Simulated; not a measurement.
# Yb2Cl2O4H4, PBE: a self-consistent calculation at fixed positions

Program: an electronic-structure code (development build), plane waves with its own PAW datasets. The cell is a known structure type with other elements put in, then strained and with its atoms displaced. It was generated, and needn't be a real material.

## Input

Lengths are in Å, energies in eV and positions fractional. Keys for the starting density, mixing and convergence are left out.

```yaml
crystal:
  lattice:
    - [6.226517, 0.093579, -0.12627]
    - [0.053449, 3.448284, 0.121521]
    - [-1.88028, 0.191036, 5.993428]
  atoms:
    - { symbol: Yb, position: [0.271556, 0.251218, 0.097472] }
    - { symbol: Yb, position: [0.721549, 0.755874, 0.896754] }
    - { symbol: Cl, position: [0.227458, 0.752851, 0.427347] }
    - { symbol: Cl, position: [0.778827, 0.213632, 0.568302] }
    - { symbol: O, position: [0.108341, 0.763658, 0.913772] }
    - { symbol: O, position: [0.924271, 0.199018, 0.105471] }
    - { symbol: H, position: [0.140091, 0.749717, 0.752005] }
    - { symbol: H, position: [0.873966, 0.272286, 0.24374] }
    - { symbol: O, position: [0.538247, 0.766774, 0.158536] }
    - { symbol: O, position: [0.453943, 0.25659, 0.839946] }
    - { symbol: H, position: [0.651719, 0.74567, 0.305261] }
    - { symbol: H, position: [0.378364, 0.232879, 0.703822] }
kpoints:
  mp_grid: { grid: [3, 5, 3], shift: [0.0, 0.0, 0.5] }
magnetization:
  spin_polarized: false
scf:
  occupations: { method: fermi_dirac }
  lower_state_search: "off"
hamiltonian:
  pseudopotentials: { kind: paw }
  xc: pbe
basis:
  ecutwfc: 420
```

## Result

- Free energy: -32091.6395 eV per cell, -2674.3033 eV per atom (its zero depends on the PAW datasets)
- Energy extrapolated to zero smearing: -32091.3561 eV per cell
- Valence electrons: 90
- k-points at the start of the run: 23
- Spin: not polarised

Electrons near each atom are the smooth valence density's integral over a sphere (radii in Å: Yb 1.40, Cl 1.28, O 0.95, H 0.66). The spheres may overlap, only waves up to 11 Å⁻¹ are summed, and the values aren't ionic charges.

| Atom | Electrons |
|---|---|
| Yb 1 | 22.29 |
| Yb 2 | 22.10 |
| Cl 3 | 6.27 |
| Cl 4 | 6.28 |
| O 5 | 5.85 |
| O 6 | 5.85 |
| H 7 | 0.77 |
| H 8 | 0.86 |
| O 9 | 5.91 |
| O 10 | 6.03 |
| H 11 | 1.07 |
| H 12 | 1.45 |

Long-wave Fourier components of the smooth valence density, as its integral over the cell times exp(-iG·r), in electrons:

| h k l | d, Å | Re | Im |
|---|---|---|---|
| 0 0 1 | 5.942 | 38.4 | -0.04 |
| 1 0 0 | 5.897 | -6.22 | -1.38 |
| 1 0 -1 | 5.078 | 15.8 | -0.27 |
| 1 0 1 | 3.643 | -21.9 | -2.86 |
| 0 1 0 | 3.440 | 3.78 | 0.29 |
| 1 0 -2 | 3.079 | 24.6 | -0.17 |
| 0 1 1 | 3.076 | -12.5 | -0.32 |
| 2 0 -1 | 3.061 | -17.7 | -0.62 |
| 1 1 0 | 3.040 | -21.8 | 0.85 |
| 0 0 2 | 2.971 | 12.0 | 0.10 |
| 2 0 0 | 2.949 | -26.2 | -1.38 |
| 1 -1 0 | 2.907 | 23.9 | 2.99 |
| 0 1 -1 | 2.888 | 14.5 | 0.43 |
| 1 -1 -1 | 2.872 | 20.1 | 0.50 |

This state isn't known to be the ground state.
